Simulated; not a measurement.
# Li3SmBi2, PBE: a self-consistent calculation at fixed positions

Program: an electronic-structure code (development build), plane waves with its own PAW datasets. The cell is strained, with displaced atoms. It was generated, and needn't be a real material.

## Input

Lengths are in Å, energies in eV and positions fractional. Keys for the starting density, mixing and convergence are left out.

```yaml
crystal:
  lattice:
    - [2.287555, 4.03471, -0.011839]
    - [-2.352037, 4.071938, -0.016302]
    - [0.007082, -0.025781, 7.409153]
  atoms:
    - { symbol: Li, position: [0.348507, 0.33684, 0.642676] }
    - { symbol: Li, position: [0.680263, 0.641837, 0.358943] }
    - { symbol: Li, position: [0.98165, 0.999696, 0.509994] }
    - { symbol: Sm, position: [0.999417, 0.011458, 0.996473] }
    - { symbol: Bi, position: [0.320311, 0.334883, 0.248908] }
    - { symbol: Bi, position: [0.643693, 0.660123, 0.752898] }
kpoints:
  mp_grid: { grid: [5, 5, 3], shift: [0.5, 0.0, 0.5] }
magnetization:
  spin_polarized: true
scf:
  occupations: { method: fermi_dirac }
hamiltonian:
  pseudopotentials: { kind: paw }
  xc: pbe
basis:
  ecutwfc: 420
```

## Result

- Free energy: -33655.6853 eV per cell, -5609.2809 eV per atom (its zero depends on the PAW datasets)
- Energy extrapolated to zero smearing: -33655.5533 eV per cell
- Valence electrons: 55
- k-points at the start of the run: 38
- Spin: collinear
- Total spin moment of the cell: about 5.5 μB

Electrons near each atom are the smooth valence density's integral over a sphere (radii in Å: Li 1.40, Sm 1.40, Bi 1.40). The spheres may overlap, only waves up to 11 Å⁻¹ are summed, and the values aren't ionic charges. The spin moments are the program's own, from other spheres that don't overlap.

| Atom | Electrons | Spin moment, μB |
|---|---|---|
| Li 1 | 2.78 | -0.01 |
| Li 2 | 2.76 | -0.01 |
| Li 3 | 2.52 | -0.01 |
| Sm 4 | 13.71 | 5.55 |
| Bi 5 | 13.01 | -0.03 |
| Bi 6 | 13.03 | -0.03 |

Long-wave Fourier components of the smooth valence density, as its integral over the cell times exp(-iG·r), in electrons:

| h k l | d, Å | Re | Im |
|---|---|---|---|
| 0 0 1 | 7.409 | 8.42 | 0.49 |
| 0 1 0 | 4.054 | -0.21 | -1.13 |
| 1 1 0 | 4.053 | 2.04 | -1.67 |
| 1 0 0 | 3.999 | 0.10 | -0.74 |
| 0 0 2 | 3.704 | -7.90 | 0.43 |
| 1 1 -1 | 3.566 | -4.71 | -3.62 |
| 0 1 -1 | 3.564 | 22.8 | -0.82 |
| 0 1 1 | 3.549 | -3.99 | -0.29 |
| 1 1 1 | 3.545 | 22.7 | 1.52 |
| 1 0 -1 | 3.522 | 22.1 | 1.45 |
| 1 0 1 | 3.516 | -3.82 | -1.94 |
| 1 1 -2 | 2.744 | 12.8 | 0.40 |
| 0 1 -2 | 2.742 | 20.6 | -0.24 |
| 0 1 2 | 2.728 | 14.3 | -0.55 |

This state isn't known to be the ground state. An open f shell has many self-consistent states, and a run often ends in a higher one.
